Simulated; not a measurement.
# B2YIr3, PBE: a self-consistent calculation at fixed positions

Program: an electronic-structure code (development build), plane waves with its own PAW datasets. The cell is strained, with displaced atoms. It was generated, and needn't be a real material.

## Input

Lengths are in Å, energies in eV and positions fractional. Keys for the starting density, mixing and convergence are left out.

```yaml
crystal:
  lattice:
    - [2.657155, 4.678777, 0.169493]
    - [2.606539, -4.649522, -0.206435]
    - [0.040989, -0.123849, -3.196347]
  atoms:
    - { symbol: B, position: [0.338879, 0.663559, 0.005243] }
    - { symbol: B, position: [0.663668, 0.336311, 0.995683] }
    - { symbol: "Y", position: [0.018554, 0.006893, 0.010148] }
    - { symbol: Ir, position: [0.498782, 0.005095, 0.489242] }
    - { symbol: Ir, position: [0.996351, 0.490223, 0.498364] }
    - { symbol: Ir, position: [0.502281, 0.506426, 0.493771] }
kpoints:
  mp_grid: { grid: [4, 4, 6], shift: [0.0, 0.5, 0.0] }
magnetization:
  spin_polarized: false
scf:
  occupations: { method: fermi_dirac }
  lower_state_search: "off"
hamiltonian:
  pseudopotentials: { kind: paw }
  xc: pbe
basis:
  ecutwfc: 420
```

## Result

- Free energy: -39970.0420 eV per cell, -6661.6737 eV per atom (its zero depends on the PAW datasets)
- Energy extrapolated to zero smearing: -39970.0040 eV per cell
- Valence electrons: 68
- k-points at the start of the run: 48
- Spin: not polarised

Electrons near each atom are the smooth valence density's integral over a sphere (radii in Å: B 1.15, Y 1.40, Ir 1.40). The spheres may overlap, only waves up to 11 Å⁻¹ are summed, and the values aren't ionic charges.

| Atom | Electrons |
|---|---|
| B 1 | 3.20 |
| B 2 | 3.23 |
| Y 3 | 9.00 |
| Ir 4 | 16.46 |
| Ir 5 | 16.42 |
| Ir 6 | 16.47 |

Long-wave Fourier components of the smooth valence density, as its integral over the cell times exp(-iG·r), in electrons:

| h k l | d, Å | Re | Im |
|---|---|---|---|
| 1 -1 0 | 4.653 | -7.67 | -0.22 |
| 1 0 0 | 4.605 | -7.95 | -0.49 |
| 0 1 0 | 4.557 | -7.82 | -1.05 |
| 0 0 1 | 3.188 | -22.9 | -1.63 |
| 1 -1 -1 | 2.733 | 12.5 | -0.62 |
| 2 -1 0 | 2.687 | -2.36 | -0.46 |
| 0 1 1 | 2.685 | 12.2 | -0.18 |
| 1 -2 0 | 2.658 | -2.27 | -2.25 |
| 1 0 -1 | 2.648 | 12.0 | -1.34 |
| 1 1 0 | 2.631 | -2.28 | -1.71 |
| 1 0 1 | 2.596 | 11.5 | -0.18 |
| 0 1 -1 | 2.546 | 11.4 | 0.68 |
| 1 -1 1 | 2.538 | 11.5 | -0.45 |
| 2 -2 0 | 2.327 | 24.5 | -0.08 |

This state isn't known to be the ground state.
